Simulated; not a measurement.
# Cu2Ir2SrVF3K, r2SCAN +U: a self-consistent calculation at fixed positions

Program: an electronic-structure code (development build), plane waves with its own PAW datasets. The cell is a stack of two films. It was generated, and needn't be a real material.

## Input

Lengths are in Å, energies in eV and positions fractional. Keys for the starting density, mixing and convergence are left out.

```yaml
crystal:
  lattice:
    - [4.221471, -0.027743, -0.054035]
    - [-0.027743, 4.098124, 0.052968]
    - [-0.130694, 0.128113, 10.114811]
  atoms:
    - { symbol: Cu, position: [0.840339, 0.480655, 0.427093], spin: 1.0 }
    - { symbol: Cu, position: [0.368046, 0.005357, 0.434758], spin: 1.0 }
    - { symbol: Ir, position: [0.405147, 0.495461, 0.313808], spin: 1.0 }
    - { symbol: Ir, position: [0.355366, 0.512042, 0.081258], spin: 1.0 }
    - { symbol: Sr, position: [0.811707, 0.940571, 0.174828] }
    - { symbol: V, position: [0.649347, 0.122632, 0.641947], spin: 2.0 }
    - { symbol: F, position: [0.683586, 0.018177, 0.857297] }
    - { symbol: F, position: [0.259299, 0.05587, 0.632269] }
    - { symbol: F, position: [0.654853, 0.553347, 0.647352] }
    - { symbol: K, position: [0.145578, 0.63074, 0.837806] }
kpoints:
  mp_grid: { grid: [4, 5, 2], shift: [0.0, 0.0, 0.5] }
magnetization:
  spin_polarized: true
scf:
  occupations: { method: gaussian, width: 0.0198 }
hamiltonian:
  pseudopotentials: { kind: paw }
  xc: r2scan
  hubbard:
    projectors: all-electron-ortho-atomic
    sites:
      - { species: Cu, l: d, u_eff: 2.61 }
      - { species: Ir, l: d, u_eff: 2.97 }
      - { species: V, l: d, u_eff: 6.14 }
basis:
  ecutwfc: 500
```

## Result

- Free energy: -47596.1151 eV per cell, -4759.6115 eV per atom (its zero depends on the PAW datasets)
- Energy extrapolated to zero smearing: -47596.1148 eV per cell
- Valence electrons: 125
- k-points at the start of the run: 20
- Spin: collinear
- Total spin moment of the cell: about 5.3 μB

Electrons near each atom are the smooth valence density's integral over a sphere (radii in Å: Cu 1.40, Ir 1.40, Sr 1.40, V 1.40, F 0.96, K 1.40). The spheres may overlap, only waves up to 11 Å⁻¹ are summed, and the values aren't ionic charges. The spin moments are the program's own, from other spheres that don't overlap.

| Atom | Electrons | Spin moment, μB |
|---|---|---|
| Cu 1 | 18.87 | 0.10 |
| Cu 2 | 18.82 | 0.10 |
| Ir 3 | 16.45 | 0.54 |
| Ir 4 | 16.09 | 0.98 |
| Sr 5 | 8.15 | -0.02 |
| V 6 | 13.41 | 1.82 |
| F 7 | 6.71 | 0.01 |
| F 8 | 6.91 | 0.05 |
| F 9 | 6.84 | 0.04 |
| K 10 | 7.93 | 0.03 |

Long-wave Fourier components of the smooth valence density, as its integral over the cell times exp(-iG·r), in electrons:

| h k l | d, Å | Re | Im |
|---|---|---|---|
| 0 0 1 | 10.110 | -29.4 | -13.9 |
| 0 0 2 | 5.055 | 6.12 | 7.84 |
| 1 0 0 | 4.220 | -27.0 | -1.92 |
| 0 1 0 | 4.097 | -10.4 | -2.68 |
| 1 0 -1 | 3.930 | 17.9 | -12.8 |
| 1 0 1 | 3.860 | -3.76 | -2.12 |
| 0 1 1 | 3.831 | -3.93 | 29.7 |
| 0 1 -1 | 3.764 | -9.60 | -8.60 |
| 0 0 3 | 3.370 | 4.78 | -23.3 |
| 1 0 -2 | 3.281 | -2.64 | -10.3 |
| 0 1 2 | 3.223 | -4.32 | -9.75 |
| 1 0 2 | 3.200 | 3.87 | 1.54 |
| 0 1 -2 | 3.144 | 5.04 | 4.31 |
| 1 -1 0 | 2.959 | -11.8 | -7.39 |

A later search on this cell and these settings reached a state 1.3 meV per atom lower, so the state above isn't the ground state.
